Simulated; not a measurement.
# SrGe2Cd2, a composed functional: a self-consistent calculation at fixed positions

Program: an electronic-structure code (development build), plane waves with its own PAW datasets. The cell is strained, with displaced atoms. It was generated, and needn't be a real material.

## Input

Lengths are in Å, energies in eV and positions fractional. Keys for the starting density, mixing and convergence are left out.

```yaml
crystal:
  lattice:
    - [0.086618, 4.522666, -0.031115]
    - [4.481904, 0.086618, -0.031275]
    - [2.324144, 2.34432, -5.457919]
  atoms:
    - { symbol: Sr, position: [0.004838, 0.988701, 0.016348] }
    - { symbol: Ge, position: [0.42049, 0.382627, 0.192685] }
    - { symbol: Ge, position: [0.593623, 0.635743, 0.778722] }
    - { symbol: Cd, position: [0.723647, 0.264611, 0.495597] }
    - { symbol: Cd, position: [0.211511, 0.780664, 0.499047] }
kpoints:
  mp_grid: { grid: [3, 3, 2], shift: [0, 0, 0] }
magnetization:
  spin_polarized: false
scf:
  occupations: { method: fermi_dirac }
hamiltonian:
  pseudopotentials: { kind: paw }
  xc: { preset: r2scan0, exx: 0.092 }
basis:
  ecutwfc: 500
```

## Result

The hybrid ran on the mesh above. Its free energy and density were then corrected to a 4×5×4 mesh, by adding the change that an r2SCAN run showed between the two meshes.

- Free energy: -28697.4933 eV per cell, -5739.4987 eV per atom (its zero depends on the PAW datasets)
- Valence electrons: 78
- k-points at the start of the run: 10
- Spin: not polarised

Electrons near each atom are the smooth valence density's integral over a sphere (radii in Å: Sr 1.40, Ge 1.40, Cd 1.40). The spheres may overlap, only waves up to 11 Å⁻¹ are summed, and the values aren't ionic charges.

| Atom | Electrons |
|---|---|
| Sr 1 | 8.04 |
| Ge 2 | 13.16 |
| Ge 3 | 13.17 |
| Cd 4 | 18.87 |
| Cd 5 | 18.88 |

Long-wave Fourier components of the smooth valence density, as its integral over the cell times exp(-iG·r), in electrons:

| h k l | d, Å | Re | Im |
|---|---|---|---|
| 0 0 1 | 5.426 | -20.9 | -0.80 |
| 1 0 1 | 4.193 | -11.1 | -1.80 |
| 0 1 1 | 4.161 | -15.5 | -0.58 |
| 1 0 0 | 4.152 | -11.9 | 0.90 |
| 0 1 0 | 4.120 | -8.02 | 1.14 |
| 1 1 1 | 3.244 | -3.03 | -2.78 |
| 1 -1 0 | 3.122 | -2.05 | -9.59 |
| 1 0 2 | 2.843 | 13.4 | 0.30 |
| 0 1 2 | 2.833 | 10.5 | -0.25 |
| 1 1 2 | 2.809 | 35.4 | 2.20 |
| 1 0 -1 | 2.805 | 8.02 | -0.60 |
| 0 1 -1 | 2.795 | 12.5 | -0.50 |
| 1 1 0 | 2.760 | 33.7 | 1.29 |
| 0 0 2 | 2.713 | 13.4 | -2.82 |

This state isn't known to be the ground state.
